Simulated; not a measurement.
# Sr2H2I2O6Pb2TeMg, r2SCAN: a self-consistent calculation at fixed positions

Program: an electronic-structure code (development build), plane waves with its own PAW datasets. The cell is a stack of two films. It was generated, and needn't be a real material.

## Input

Lengths are in Å, energies in eV and positions fractional. Keys for the starting density, mixing and convergence are left out.

```yaml
crystal:
  lattice:
    - [4.954073, -0.003562, 0.017911]
    - [-0.005845, 8.116252, 0.040619]
    - [0.028332, 0.039161, 7.796122]
  atoms:
    - { symbol: Sr, position: [0.387215, 0.57939, 0.37446] }
    - { symbol: Sr, position: [0.873079, 0.174204, 0.135023] }
    - { symbol: H, position: [0.867199, 0.387875, 0.368278] }
    - { symbol: H, position: [0.366977, 0.379431, 0.124152] }
    - { symbol: I, position: [0.388885, 0.082582, 0.373763] }
    - { symbol: I, position: [0.881915, 0.67647, 0.139325] }
    - { symbol: O, position: [0.792958, 0.176818, 0.84052] }
    - { symbol: O, position: [0.298416, 0.683848, 0.816322] }
    - { symbol: O, position: [0.774349, 0.680377, 0.812865] }
    - { symbol: O, position: [0.26257, 0.19397, 0.834251] }
    - { symbol: O, position: [0.550476, 0.430029, 0.625339] }
    - { symbol: O, position: [0.541552, 0.907918, 0.626362] }
    - { symbol: Pb, position: [0.031433, 0.432643, 0.643125] }
    - { symbol: Pb, position: [0.018039, 0.93157, 0.625394] }
    - { symbol: Te, position: [0.51576, 0.679664, 0.634579] }
    - { symbol: Mg, position: [0.529093, 0.179401, 0.638064] }
kpoints:
  mp_grid: { grid: [4, 3, 3], shift: [0.5, 0.0, 0.5] }
magnetization:
  spin_polarized: false
scf:
  occupations: { method: fermi_dirac, width: 0.0115 }
  lower_state_search: "off"
hamiltonian:
  pseudopotentials: { kind: paw }
  xc: r2scan
basis:
  ecutwfc: 500
```

## Result

- Free energy: -58361.5683 eV per cell, -3647.5980 eV per atom (its zero depends on the PAW datasets)
- Energy extrapolated to zero smearing: -58361.5641 eV per cell
- Valence electrons: 146
- k-points at the start of the run: 18
- Spin: not polarised

Electrons near each atom are the smooth valence density's integral over a sphere (radii in Å: Sr 1.40, H 0.66, I 1.40, O 0.95, Pb 1.40, Te 1.40, Mg 1.40). The spheres may overlap, only waves up to 11 Å⁻¹ are summed, and the values aren't ionic charges.

| Atom | Electrons |
|---|---|
| Sr 1 | 8.48 |
| Sr 2 | 8.01 |
| H 3 | 0.62 |
| H 4 | 0.53 |
| I 5 | 15.34 |
| I 6 | 15.07 |
| O 7 | 5.49 |
| O 8 | 5.74 |
| O 9 | 5.65 |
| O 10 | 5.41 |
| O 11 | 5.78 |
| O 12 | 5.86 |
| Pb 13 | 11.90 |
| Pb 14 | 11.87 |
| Te 15 | 15.67 |
| Mg 16 | 9.75 |

Long-wave Fourier components of the smooth valence density, as its integral over the cell times exp(-iG·r), in electrons:

| h k l | d, Å | Re | Im |
|---|---|---|---|
| 0 1 0 | 8.116 | -1.56 | 6.82 |
| 0 0 1 | 7.796 | -30.6 | 28.4 |
| 0 1 1 | 5.651 | -6.75 | -2.46 |
| 0 1 -1 | 5.594 | -2.28 | 4.74 |
| 1 0 0 | 4.954 | -11.1 | 3.43 |
| 1 -1 0 | 4.231 | 2.67 | -6.12 |
| 1 1 0 | 4.226 | -10.2 | -2.83 |
| 1 0 1 | 4.195 | 25.2 | 6.67 |
| 1 0 -1 | 4.168 | 26.0 | 22.1 |
| 0 2 0 | 4.058 | -9.48 | -36.4 |
| 0 0 2 | 3.898 | -19.8 | -30.2 |
| 1 1 1 | 3.733 | 3.93 | 14.4 |
| 1 -1 1 | 3.720 | -11.6 | 1.29 |
| 1 -1 -1 | 3.717 | 15.5 | -2.91 |

This state isn't known to be the ground state.
